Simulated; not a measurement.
# Pr2Ca8K2, PBE: a self-consistent calculation at fixed positions

Program: an electronic-structure code (development build), plane waves with its own PAW datasets. The cell is disordered. It was generated, and needn't be a real material.

## Input

Lengths are in Å, energies in eV and positions fractional. Keys for the starting density, mixing and convergence are left out.

```yaml
crystal:
  lattice:
    - [8.159851, 0.108385, 0.191748]
    - [0.405626, 6.538591, -1.012876]
    - [-0.142688, 4.232722, 6.98014]
  atoms:
    - { symbol: Pr, position: [0.102697, 0.157119, 0.478214] }
    - { symbol: Pr, position: [0.174124, 0.538479, 0.661805] }
    - { symbol: Ca, position: [0.376086, 0.566711, 0.302455] }
    - { symbol: Ca, position: [0.005486, 0.048121, 0.132118] }
    - { symbol: Ca, position: [0.83326, 0.585037, 0.349548] }
    - { symbol: Ca, position: [0.927021, 0.560133, 0.979179] }
    - { symbol: Ca, position: [0.767447, 0.84514, 0.601942] }
    - { symbol: Ca, position: [0.642679, 0.894362, 0.001226] }
    - { symbol: Ca, position: [0.598004, 0.276057, 0.628629] }
    - { symbol: Ca, position: [0.555922, 0.483935, 0.91785] }
    - { symbol: K, position: [0.257157, 0.861611, 0.895526] }
    - { symbol: K, position: [0.474468, 0.07562, 0.293899] }
kpoints:
  mp_grid: { grid: [3, 3, 3], shift: [0.5, 0.0, 0.0] }
magnetization:
  spin_polarized: false
scf:
  occupations: { method: fermi_dirac }
  lower_state_search: "off"
hamiltonian:
  pseudopotentials: { kind: paw }
  xc: pbe
basis:
  ecutwfc: 420
```

## Result

- Free energy: -31469.1736 eV per cell, -2622.4311 eV per atom (its zero depends on the PAW datasets)
- Energy extrapolated to zero smearing: -31468.4337 eV per cell
- Valence electrons: 124
- k-points at the start of the run: 14
- Spin: not polarised

Electrons near each atom are the smooth valence density's integral over a sphere (radii in Å: Pr 1.40, Ca 1.40, K 1.40). The spheres may overlap, only waves up to 11 Å⁻¹ are summed, and the values aren't ionic charges.

| Atom | Electrons |
|---|---|
| Pr 1 | 10.48 |
| Pr 2 | 10.45 |
| Ca 3 | 8.51 |
| Ca 4 | 8.44 |
| Ca 5 | 8.55 |
| Ca 6 | 8.57 |
| Ca 7 | 8.52 |
| Ca 8 | 8.59 |
| Ca 9 | 8.52 |
| Ca 10 | 8.52 |
| K 11 | 7.95 |
| K 12 | 7.93 |

Long-wave Fourier components of the smooth valence density, as its integral over the cell times exp(-iG·r), in electrons:

| h k l | d, Å | Re | Im |
|---|---|---|---|
| 1 0 0 | 8.141 | 0.74 | 3.16 |
| 0 0 1 | 7.552 | -2.79 | 0.24 |
| 0 1 0 | 6.117 | -5.89 | 7.42 |
| 0 1 1 | 5.996 | -0.79 | 6.13 |
| 1 0 -1 | 5.589 | -4.26 | 6.64 |
| 1 0 1 | 5.485 | -4.06 | 3.88 |
| 1 1 0 | 5.070 | -4.74 | 3.34 |
| 1 1 1 | 4.963 | -5.93 | -4.48 |
| 1 -1 0 | 4.728 | 6.83 | -1.57 |
| 1 -1 -1 | 4.704 | -6.73 | 3.60 |
| 2 0 0 | 4.071 | 4.35 | -9.67 |
| 0 1 -1 | 4.058 | 4.74 | 18.6 |
| 0 1 2 | 3.954 | -1.25 | -9.55 |
| 0 0 2 | 3.776 | 10.1 | 2.38 |

This state isn't known to be the ground state.
